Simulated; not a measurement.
# Hg2Nd2Rb2S6, r2SCAN: a self-consistent calculation at fixed positions

Program: an electronic-structure code (development build), plane waves with its own PAW datasets. The cell is a known structure type with other elements put in, then strained and with its atoms displaced. It was generated, and needn't be a real material.

## Input

Lengths are in Å, energies in eV and positions fractional. Keys for the starting density, mixing and convergence are left out.

```yaml
crystal:
  lattice:
    - [4.169064, -0.02335, -0.00723]
    - [2.127168, -7.645299, -0.024588]
    - [0.018741, -0.029772, -10.88326]
  atoms:
    - { symbol: Hg, position: [0.431427, 0.113538, 0.764483] }
    - { symbol: Hg, position: [0.559547, 0.914819, 0.257594] }
    - { symbol: Nd, position: [0.058826, 0.986494, 0.010117] }
    - { symbol: Nd, position: [0.966735, 0.006206, 0.501802] }
    - { symbol: Rb, position: [0.681622, 0.55795, 0.769516] }
    - { symbol: Rb, position: [0.243667, 0.490816, 0.248609] }
    - { symbol: S, position: [0.38914, 0.250589, 0.951137] }
    - { symbol: S, position: [0.605082, 0.738179, 0.472654] }
    - { symbol: S, position: [0.663592, 0.77643, 0.046639] }
    - { symbol: S, position: [0.400797, 0.225572, 0.524454] }
    - { symbol: S, position: [0.028186, 0.900118, 0.770834] }
    - { symbol: S, position: [0.946615, 0.124589, 0.24901] }
kpoints:
  mp_grid: { grid: [5, 3, 2], shift: [0.5, 0.5, 0.5] }
magnetization:
  spin_polarized: false
scf:
  occupations: { method: gaussian, width: 0.0278 }
  lower_state_search: standard
hamiltonian:
  pseudopotentials: { kind: paw }
  xc: r2scan
basis:
  ecutwfc: 500
```

## Result

- Free energy: -54347.3810 eV per cell, -4528.9484 eV per atom (its zero depends on the PAW datasets)
- Energy extrapolated to zero smearing: -54347.3769 eV per cell
- Valence electrons: 122
- k-points at the start of the run: 15
- Spin: not polarised

Electrons near each atom are the smooth valence density's integral over a sphere (radii in Å: Hg 1.40, Nd 1.40, Rb 1.40, S 1.32). The spheres may overlap, only waves up to 11 Å⁻¹ are summed, and the values aren't ionic charges.

| Atom | Electrons |
|---|---|
| Hg 1 | 18.69 |
| Hg 2 | 18.61 |
| Nd 3 | 11.57 |
| Nd 4 | 11.51 |
| Rb 5 | 7.45 |
| Rb 6 | 7.44 |
| S 7 | 5.40 |
| S 8 | 5.22 |
| S 9 | 5.42 |
| S 10 | 5.35 |
| S 11 | 5.38 |
| S 12 | 5.34 |

Long-wave Fourier components of the smooth valence density, as its integral over the cell times exp(-iG·r), in electrons:

| h k l | d, Å | Re | Im |
|---|---|---|---|
| 0 0 1 | 10.883 | 2.27 | -0.85 |
| 0 1 0 | 7.633 | 48.4 | -0.47 |
| 0 1 1 | 6.265 | 16.2 | -1.06 |
| 0 1 -1 | 6.233 | -15.2 | 1.99 |
| 0 0 2 | 5.441 | -18.0 | 6.16 |
| 0 1 2 | 4.442 | 1.47 | 2.31 |
| 0 1 -2 | 4.420 | -2.68 | 0.47 |
| 1 1 0 | 4.033 | -16.6 | 1.91 |
| 1 0 0 | 4.010 | -16.9 | -1.08 |
| 0 2 0 | 3.817 | 21.9 | -4.39 |
| 1 1 1 | 3.788 | -2.61 | -0.77 |
| 1 1 -1 | 3.776 | 0.10 | -3.00 |
| 1 0 1 | 3.765 | 5.91 | -6.97 |
| 1 0 -1 | 3.761 | -4.66 | -1.83 |

This state isn't known to be the ground state.
